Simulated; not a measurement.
# Ca3Mg6As6, r2SCAN: a self-consistent calculation at fixed positions

Program: an electronic-structure code (development build), plane waves with its own PAW datasets. The cell is a slab in vacuum. It was generated, and needn't be a real material.

## Input

Lengths are in Å, energies in eV and positions fractional. Keys for the starting density, mixing and convergence are left out.

```yaml
crystal:
  lattice:
    - [4.337258, 0.0, 0.0]
    - [2.297955, -3.77113, 0.0]
    - [0.0, 0.0, 36.6779987]
  atoms:
    - { symbol: Ca, position: [0.9793, 0.000545, 0.23174656] }
    - { symbol: Ca, position: [0.054048, 0.890813, 0.42327217] }
    - { symbol: Ca, position: [0.092766, 0.824463, 0.61871453] }
    - { symbol: Mg, position: [0.404566, 0.252437, 0.34962197] }
    - { symbol: Mg, position: [0.407914, 0.148609, 0.54644592] }
    - { symbol: Mg, position: [0.505645, 0.017573, 0.74575958] }
    - { symbol: Mg, position: [0.693823, 0.611292, 0.29772095] }
    - { symbol: Mg, position: [0.756777, 0.50767, 0.49213891] }
    - { symbol: Mg, position: [0.847589, 0.393315, 0.6909573] }
    - { symbol: As, position: [0.351635, 0.309459, 0.27752262] }
    - { symbol: As, position: [0.423404, 0.184906, 0.47656637] }
    - { symbol: As, position: [0.447641, 0.077168, 0.66583387] }
    - { symbol: As, position: [0.664999, 0.58949, 0.37627576] }
    - { symbol: As, position: [0.755975, 0.47213, 0.57463985] }
    - { symbol: As, position: [0.833114, 0.392936, 0.76825344] }
kpoints:
  mp_grid: { grid: [5, 5, 1], shift: [0.0, 0.0, 0.0] }
magnetization:
  spin_polarized: false
scf:
  occupations: { method: fermi_dirac, width: 0.0175 }
  lower_state_search: "off"
hamiltonian:
  pseudopotentials: { kind: paw }
  xc: r2scan
efield:
  axis: 3
  dipole_correction: true
  amplitude: -0.286
basis:
  ecutwfc: 500
```

## Result

- Free energy: -46223.1056 eV per cell, -3081.5404 eV per atom (its zero depends on the PAW datasets)
- Energy extrapolated to zero smearing: -46223.0986 eV per cell
- Valence electrons: 180
- k-points at the start of the run: 13
- Spin: not polarised

Electrons near each atom are the smooth valence density's integral over a sphere (radii in Å: Ca 1.40, Mg 1.40, As 1.40). The spheres may overlap, only waves up to 11 Å⁻¹ are summed, and the values aren't ionic charges.

| Atom | Electrons |
|---|---|
| Ca 1 | 8.34 |
| Ca 2 | 8.38 |
| Ca 3 | 8.43 |
| Mg 4 | 8.99 |
| Mg 5 | 8.98 |
| Mg 6 | 8.94 |
| Mg 7 | 9.01 |
| Mg 8 | 9.02 |
| Mg 9 | 8.99 |
| As 10 | 14.31 |
| As 11 | 14.33 |
| As 12 | 14.23 |
| As 13 | 14.24 |
| As 14 | 14.20 |
| As 15 | 13.96 |

Long-wave Fourier components of the smooth valence density, as its integral over the cell times exp(-iG·r), in electrons:

| h k l | d, Å | Re | Im |
|---|---|---|---|
| 0 0 1 | 36.678 | -94.3 | 3.47 |
| 0 0 2 | 18.339 | -25.9 | 2.04 |
| 0 0 3 | 12.226 | 23.4 | -1.08 |
| 0 0 4 | 9.169 | 24.6 | -8.28 |
| 0 0 5 | 7.336 | -10.8 | 4.35 |
| 0 0 6 | 6.113 | -12.2 | 7.07 |
| 0 0 7 | 5.240 | -7.11 | 0.42 |
| 0 0 8 | 4.585 | 15.3 | -9.36 |
| 0 0 9 | 4.075 | 6.76 | -16.7 |
| 1 1 0 | 3.815 | -27.5 | -21.9 |
| 1 1 1 | 3.795 | 37.3 | 0.83 |
| 1 1 -1 | 3.795 | -3.64 | 18.0 |
| 0 1 0 | 3.771 | -12.7 | -34.1 |
| 0 1 1 | 3.751 | 16.6 | 22.0 |

This state isn't known to be the ground state.
